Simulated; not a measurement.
# I6Tl2Bi2, PBE: a self-consistent calculation at fixed positions

Program: an electronic-structure code (development build), plane waves with its own PAW datasets. The cell is a known structure type with other elements put in, then strained and with its atoms displaced. It was generated, and needn't be a real material.

## Input

Lengths are in Å, energies in eV and positions fractional. Keys for the starting density, mixing and convergence are left out.

```yaml
crystal:
  lattice:
    - [4.642395, -0.004031, -0.006261]
    - [2.327684, -7.479794, -0.013136]
    - [0.016052, -0.015941, -11.922425]
  atoms:
    - { symbol: I, position: [0.914156, 0.156901, 0.752686] }
    - { symbol: I, position: [0.084218, 0.848895, 0.253659] }
    - { symbol: Tl, position: [0.252525, 0.501608, 0.755771] }
    - { symbol: Tl, position: [0.739989, 0.492371, 0.249432] }
    - { symbol: I, position: [0.638394, 0.711203, 0.937185] }
    - { symbol: I, position: [0.340214, 0.29371, 0.444887] }
    - { symbol: I, position: [0.356321, 0.280755, 0.055256] }
    - { symbol: I, position: [0.630103, 0.711956, 0.558258] }
    - { symbol: Bi, position: [0.99631, 0.99542, 0.000611] }
    - { symbol: Bi, position: [0.000469, 0.993981, 0.497431] }
kpoints:
  mp_grid: { grid: [4, 3, 2], shift: [0.0, 0.0, 0.0] }
magnetization:
  spin_polarized: false
scf:
  occupations: { method: fermi_dirac }
  lower_state_search: "off"
hamiltonian:
  pseudopotentials: { kind: paw }
  xc: pbe
basis:
  ecutwfc: 420
```

## Result

- Free energy: -92762.6526 eV per cell, -9276.2653 eV per atom (its zero depends on the PAW datasets)
- Energy extrapolated to zero smearing: -92762.5799 eV per cell
- Valence electrons: 158
- k-points at the start of the run: 14
- Spin: not polarised

Electrons near each atom are the smooth valence density's integral over a sphere (radii in Å: I 1.40, Tl 1.40, Bi 1.40). The spheres may overlap, only waves up to 11 Å⁻¹ are summed, and the values aren't ionic charges.

| Atom | Electrons |
|---|---|
| I 1 | 15.06 |
| I 2 | 15.07 |
| Tl 3 | 11.13 |
| Tl 4 | 11.12 |
| I 5 | 15.05 |
| I 6 | 15.05 |
| I 7 | 15.05 |
| I 8 | 15.05 |
| Bi 9 | 12.61 |
| Bi 10 | 12.61 |

Long-wave Fourier components of the smooth valence density, as its integral over the cell times exp(-iG·r), in electrons:

| h k l | d, Å | Re | Im |
|---|---|---|---|
| 0 0 1 | 11.922 | 0.21 | 0.75 |
| 0 1 0 | 7.478 | 6.44 | 0.07 |
| 0 1 1 | 6.343 | 3.93 | -2.01 |
| 0 1 -1 | 6.327 | -2.74 | -0.02 |
| 0 0 2 | 5.961 | 17.6 | 2.76 |
| 0 1 2 | 4.667 | 15.7 | -0.42 |
| 0 1 -2 | 4.655 | 17.3 | 0.80 |
| 1 1 0 | 4.436 | 14.3 | -1.20 |
| 1 0 0 | 4.431 | 10.6 | -1.47 |
| 1 1 1 | 4.162 | 6.66 | 0.08 |
| 1 0 1 | 4.156 | -9.46 | 0.14 |
| 1 1 -1 | 4.153 | -7.18 | 1.58 |
| 1 0 -1 | 4.151 | 8.45 | 2.35 |
| 0 0 3 | 3.974 | -1.79 | 0.55 |

This state isn't known to be the ground state.
